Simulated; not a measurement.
# AlP, a composed functional: a self-consistent calculation at fixed positions

Program: an electronic-structure code (development build), plane waves with its own PAW datasets. The cell is strained, with displaced atoms. It was generated, and needn't be a real material.

## Input

Lengths are in Å, energies in eV and positions fractional. Keys for the starting density, mixing and convergence are left out.

```yaml
crystal:
  lattice:
    - [-0.005984, 2.720022, 2.710103]
    - [2.715831, -0.001036, 2.705155]
    - [2.714721, 2.713963, 7.4e-05]
  atoms:
    - { symbol: Al, position: [0.004025, 0.999388, 0.001981] }
    - { symbol: P, position: [0.288037, 0.221625, 0.238534] }
kpoints:
  mp_grid: { grid: [6, 6, 6], shift: [0.5, 0.5, 0.0] }
magnetization:
  spin_polarized: false
scf:
  occupations: { method: fermi_dirac }
  lower_state_search: "off"
hamiltonian:
  pseudopotentials: { kind: paw }
  xc: { exchange: { rpw86: 0.57, b88: 0.43 }, correlation: pbesol }
basis:
  ecutwfc: 420
```

## Result

- Free energy: -1315.0265 eV per cell, -657.5133 eV per atom (its zero depends on the PAW datasets)
- Energy extrapolated to zero smearing: -1315.0265 eV per cell
- Valence electrons: 8
- k-points at the start of the run: 108
- Spin: not polarised

Electrons near each atom are the smooth valence density's integral over a sphere (radii in Å: Al 1.40, P 1.39). The spheres may overlap, only waves up to 11 Å⁻¹ are summed, and the values aren't ionic charges.

| Atom | Electrons |
|---|---|
| Al 1 | 2.39 |
| P 2 | 4.84 |

Long-wave Fourier components of the smooth valence density, as its integral over the cell times exp(-iG·r), in electrons:

| h k l | d, Å | Re | Im |
|---|---|---|---|
| 1 0 0 | 3.141 | 0.10 | -2.07 |
| 0 1 0 | 3.133 | 0.97 | -2.04 |
| 1 1 1 | 3.132 | 0.57 | 2.07 |
| 0 0 1 | 3.132 | 0.75 | -2.08 |
| 0 1 1 | 2.718 | -1.10 | -0.37 |
| 1 0 1 | 2.717 | -1.13 | 0.23 |
| 1 1 0 | 2.708 | -1.13 | 0.08 |
| 1 -1 0 | 1.924 | 0.07 | -0.07 |
| 1 0 -1 | 1.920 | 0.06 | -0.05 |
| 2 1 1 | 1.920 | 0.04 | -0.03 |
| 1 1 2 | 1.919 | 0.09 | 0.02 |
| 1 2 1 | 1.917 | 0.10 | 0.04 |
| 0 1 -1 | 1.916 | 0.12 | 0.02 |
| 1 -1 -1 | 1.641 | -0.26 | -0.12 |

This state isn't known to be the ground state.
